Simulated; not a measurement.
# C6Al6Sc2, a composed functional: a self-consistent calculation at fixed positions

Program: an electronic-structure code (development build), plane waves with its own PAW datasets. The cell is a crystal's, with a point defect. It was generated, and needn't be a real material.

## Input

Lengths are in Å, energies in eV and positions fractional. Keys for the starting density, mixing and convergence are left out.

```yaml
crystal:
  lattice:
    - [3.368385, 0.001233, -0.002915]
    - [-1.683125, 2.91316, 0.002142]
    - [-0.014576, 0.00395, 16.831407]
  atoms:
    - { symbol: C, position: [0.358812, 0.669628, 0.245628] }
    - { symbol: C, position: [0.682183, 0.340342, 0.750906] }
    - { symbol: C, position: [0.338737, 0.678485, 0.584026] }
    - { symbol: C, position: [0.65826, 0.307427, 0.087287] }
    - { symbol: C, position: [0.339784, 0.662396, 0.913758] }
    - { symbol: C, position: [0.668689, 0.342071, 0.415379] }
    - { symbol: Al, position: [0.006503, 0.001652, 0.000231] }
    - { symbol: Sc, position: [0.029667, 0.020766, 0.503764] }
    - { symbol: Sc, position: [0.338898, 0.673273, 0.130597] }
    - { symbol: Al, position: [0.680788, 0.330946, 0.628273] }
    - { symbol: Al, position: [0.324673, 0.662484, 0.373051] }
    - { symbol: Al, position: [0.669341, 0.326631, 0.87023] }
    - { symbol: Al, position: [0.334044, 0.672756, 0.74939] }
    - { symbol: Al, position: [0.668722, 0.344003, 0.247928] }
kpoints:
  mp_grid: { grid: [6, 6, 1], shift: [0.5, 0.0, 0.0] }
magnetization:
  spin_polarized: false
scf:
  occupations: { method: methfessel_paxton, width: 0.1616 }
  lower_state_search: "off"
hamiltonian:
  pseudopotentials: { kind: paw }
  xc: { exchange: { pbe: 0.17, b88: 0.83 }, correlation: vwn5 }
basis:
  ecutwfc: 420
```

## Result

- Free energy: -9184.1376 eV per cell, -656.0098 eV per atom (its zero depends on the PAW datasets)
- Energy extrapolated to zero smearing: -9184.1376 eV per cell
- Valence electrons: 64
- k-points at the start of the run: 18
- Spin: not polarised

Electrons near each atom are the smooth valence density's integral over a sphere (radii in Å: C 1.06, Al 1.40, Sc 1.40). The spheres may overlap, only waves up to 11 Å⁻¹ are summed, and the values aren't ionic charges.

| Atom | Electrons |
|---|---|
| C 1 | 4.26 |
| C 2 | 4.22 |
| C 3 | 3.95 |
| C 4 | 3.95 |
| C 5 | 3.87 |
| C 6 | 3.91 |
| Al 7 | 1.99 |
| Sc 8 | 9.81 |
| Sc 9 | 10.68 |
| Al 10 | 2.79 |
| Al 11 | 2.72 |
| Al 12 | 2.77 |
| Al 13 | 2.95 |
| Al 14 | 3.00 |

Long-wave Fourier components of the smooth valence density, as its integral over the cell times exp(-iG·r), in electrons:

| h k l | d, Å | Re | Im |
|---|---|---|---|
| 0 0 1 | 16.831 | -2.47 | -5.58 |
| 0 0 2 | 8.416 | 6.25 | -8.40 |
| 0 0 3 | 5.611 | -13.8 | -4.02 |
| 0 0 4 | 4.208 | -0.61 | 0.64 |
| 0 0 5 | 3.366 | -9.41 | 6.09 |
| 1 0 0 | 2.917 | -5.87 | -5.72 |
| 1 -1 0 | 2.915 | -5.25 | 5.08 |
| 0 1 0 | 2.914 | -4.78 | 4.41 |
| 1 0 -1 | 2.875 | -4.02 | -5.28 |
| 1 0 1 | 2.874 | -11.8 | 0.65 |
| 1 -1 -1 | 2.873 | -11.9 | 2.17 |
| 1 -1 1 | 2.872 | -3.65 | 5.96 |
| 0 1 1 | 2.871 | -3.25 | 6.00 |
| 0 1 -1 | 2.871 | -11.3 | 2.05 |

This state isn't known to be the ground state.
